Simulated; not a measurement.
# Al2H6, r2SCAN: a self-consistent calculation at fixed positions

Program: an electronic-structure code (development build), plane waves with its own PAW datasets. The cell is strained, with displaced atoms. It was generated, and needn't be a real material.

## Input

Lengths are in Å, energies in eV and positions fractional. Keys for the starting density, mixing and convergence are left out.

```yaml
crystal:
  lattice:
    - [2.056243, 3.828159, -0.065202]
    - [-2.104255, 3.855879, -0.027156]
    - [-0.017696, -2.608578, 3.841469]
  atoms:
    - { symbol: Al, position: [0.958495, 0.011164, 0.979615] }
    - { symbol: Al, position: [0.473106, 0.512794, 0.561224] }
    - { symbol: H, position: [0.886498, 0.578867, 0.728044] }
    - { symbol: H, position: [0.276656, 0.875297, 0.752045] }
    - { symbol: H, position: [0.60578, 0.276349, 0.792583] }
    - { symbol: H, position: [0.118599, 0.3511, 0.22194] }
    - { symbol: H, position: [0.711509, 0.13665, 0.249589] }
    - { symbol: H, position: [0.419013, 0.709277, 0.249121] }
kpoints:
  mp_grid: { grid: [5, 5, 5], shift: [0.5, 0.5, 0.0] }
magnetization:
  spin_polarized: false
scf:
  occupations: { method: fermi_dirac, width: 0.0171 }
  lower_state_search: "off"
hamiltonian:
  pseudopotentials: { kind: paw }
  xc: r2scan
basis:
  ecutwfc: 500
```

## Result

- Free energy: -1175.4254 eV per cell, -146.9282 eV per atom (its zero depends on the PAW datasets)
- Energy extrapolated to zero smearing: -1175.4254 eV per cell
- Valence electrons: 12
- k-points at the start of the run: 63
- Spin: not polarised

Electrons near each atom are the smooth valence density's integral over a sphere (radii in Å: Al 1.40, H 0.66). The spheres may overlap, only waves up to 11 Å⁻¹ are summed, and the values aren't ionic charges.

| Atom | Electrons |
|---|---|
| Al 1 | 2.59 |
| Al 2 | 2.83 |
| H 3 | 0.75 |
| H 4 | 0.83 |
| H 5 | 0.87 |
| H 6 | 0.78 |
| H 7 | 0.74 |
| H 8 | 0.69 |

Long-wave Fourier components of the smooth valence density, as its integral over the cell times exp(-iG·r), in electrons:

| h k l | d, Å | Re | Im |
|---|---|---|---|
| 0 0 1 | 3.809 | 0.34 | 0.35 |
| 1 1 -1 | 3.668 | -0.02 | -0.17 |
| 0 1 0 | 3.506 | -0.43 | -0.29 |
| 1 0 0 | 3.439 | -0.50 | 0.13 |
| 1 1 0 | 3.152 | 1.61 | -0.24 |
| 1 0 -1 | 3.108 | 1.18 | 0.17 |
| 0 1 -1 | 3.087 | 1.60 | -0.17 |
| 1 1 -2 | 2.320 | -0.13 | -0.24 |
| 0 1 1 | 2.261 | -0.61 | -0.41 |
| 1 0 1 | 2.217 | -0.47 | -0.01 |
| 1 2 -1 | 2.194 | -1.80 | -0.43 |
| 2 1 -1 | 2.168 | -1.71 | -0.01 |
| 1 -1 0 | 2.080 | -1.69 | -0.08 |
| 1 0 -2 | 1.960 | 0.49 | 0.46 |

This state isn't known to be the ground state.
